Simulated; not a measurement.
# NaVO3, r2SCAN with spin-orbit coupling: a self-consistent calculation at fixed positions

Program: an electronic-structure code (development build), plane waves with its own PAW datasets. The cell is a known structure type with other elements put in, at an estimated volume. It was generated, and needn't be a real material.

## Input

Lengths are in Å, energies in eV and positions fractional. Keys for the starting density, mixing and convergence are left out.

```yaml
crystal:
  lattice:
    - [3.795662, 0.0, 0.0]
    - [0.0, 3.795662, 0.0]
    - [0.0, 0.0, 3.795662]
  atoms:
    - { symbol: Na, position: [0.0, 0.0, 0.0] }
    - { symbol: V, position: [0.5, 0.5, 0.5], spin: 2, spin_axis: [0.0, 0.0, 1.0] }
    - { symbol: O, position: [0.5, 0.5, 0.0] }
    - { symbol: O, position: [0.0, 0.5, 0.5] }
    - { symbol: O, position: [0.5, 0.0, 0.5] }
kpoints:
  mp_grid: { grid: [5, 5, 5], shift: [0.0, 0.0, 0.0] }
magnetization:
  noncollinear: true
  spin_orbit: true
scf:
  occupations: { method: gaussian, width: 0.0284 }
hamiltonian:
  pseudopotentials: { kind: paw_fr }
  xc: r2scan
basis:
  ecutwfc: 500
```

## Result

- Free energy: -6114.1492 eV per cell, -1222.8298 eV per atom (its zero depends on the PAW datasets)
- Energy extrapolated to zero smearing: -6114.1492 eV per cell
- Valence electrons: 40
- k-points at the start of the run: 18
- Spin: spinor wavefunctions, with every site's spin moment under 0.01 μB

Electrons near each atom are the smooth valence density's integral over a sphere (radii in Å: Na 1.40, V 1.40, O 0.95). The spheres may overlap, only waves up to 11 Å⁻¹ are summed, and the values aren't ionic charges.

| Atom | Electrons |
|---|---|
| Na 1 | 8.24 |
| V 2 | 13.49 |
| O 3 | 5.70 |
| O 4 | 5.70 |
| O 5 | 5.70 |

Long-wave Fourier components of the smooth valence density, as the integral over the cell of the density times exp(-iG·r), in electrons:

| h k l | d, Å | Re | Im |
|---|---|---|---|
| 0 0 1 | 3.796 | -7.11 | 0.00 |
| 0 1 0 | 3.796 | -7.11 | 0.00 |
| 1 0 0 | 3.796 | -7.11 | 0.00 |
| 0 1 1 | 2.684 | 9.58 | 0.00 |
| 0 1 -1 | 2.684 | 9.58 | 0.00 |
| 1 0 1 | 2.684 | 9.58 | 0.00 |
| 1 0 -1 | 2.684 | 9.58 | 0.00 |
| 1 1 0 | 2.684 | 9.58 | 0.00 |
| 1 -1 0 | 2.684 | 9.58 | 0.00 |
| 1 1 1 | 2.191 | 9.71 | 0.00 |
| 1 1 -1 | 2.191 | 9.71 | 0.00 |
| 1 -1 1 | 2.191 | 9.71 | 0.00 |
| 1 -1 -1 | 2.191 | 9.71 | 0.00 |
| 0 0 2 | 1.898 | 18.8 | 0.00 |

This state isn't known to be the ground state.
